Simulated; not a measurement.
# O, PBE: a self-consistent calculation at fixed positions

Program: an electronic-structure code (development build), plane waves with its own PAW datasets. The system is an isolated atom, molecule or cluster in a periodic box.

## Input

Lengths are in Å, energies in eV and positions fractional. Keys for the starting density, mixing and convergence are left out.

```yaml
crystal:
  lattice:
    - [6.239377, 0.0, 0.0]
    - [0.0, 7.317248, 0.0]
    - [0.0, 0.0, 7.192452]
  atoms:
    - { symbol: O, position: [0.479863, 0.69922, 0.077348] }
kpoints:
  mp_grid: { grid: [1, 1, 1], shift: [0.0, 0.0, 0.0] }
magnetization:
  spin_polarized: false
scf:
  occupations: { method: fermi_dirac }
  lower_state_search: "off"
hamiltonian:
  pseudopotentials: { kind: paw }
  xc: pbe
basis:
  ecutwfc: 420
```

## Result

- Free energy: -560.3348 eV per cell, -560.3348 eV per atom (its zero depends on the PAW datasets)
- Energy extrapolated to zero smearing: -560.1438 eV per cell
- Valence electrons: 6
- k-points at the start of the run: 1
- Spin: not polarised

Electrons near each atom are the smooth valence density's integral over a sphere (radii in Å: O 0.95). The spheres may overlap, only waves up to 11 Å⁻¹ are summed, and the values aren't ionic charges.

| Atom | Electrons |
|---|---|
| O 1 | 5.00 |

Long-wave Fourier components of the smooth valence density, as its integral over the cell times exp(-iG·r), in electrons:

| h k l | d, Å | Re | Im |
|---|---|---|---|
| 0 1 0 | 7.317 | -1.76 | 5.33 |
| 0 0 1 | 7.192 | 4.95 | -2.62 |
| 1 0 0 | 6.239 | -5.44 | -0.69 |
| 0 1 1 | 5.129 | 0.87 | 5.19 |
| 0 1 -1 | 5.129 | -3.79 | 3.64 |
| 1 1 0 | 4.748 | 2.22 | -4.65 |
| 1 -1 0 | 4.748 | 0.98 | 5.05 |
| 1 0 1 | 4.713 | -4.81 | 1.81 |
| 1 0 -1 | 4.713 | -4.20 | -2.95 |
| 1 1 1 | 3.962 | -0.20 | -4.83 |
| 1 1 -1 | 3.962 | 3.88 | -2.88 |
| 1 -1 1 | 3.962 | 3.03 | 3.76 |
| 1 -1 -1 | 3.962 | -1.40 | 4.63 |
| 0 2 0 | 3.659 | -3.75 | -2.78 |

This state isn't known to be the ground state.
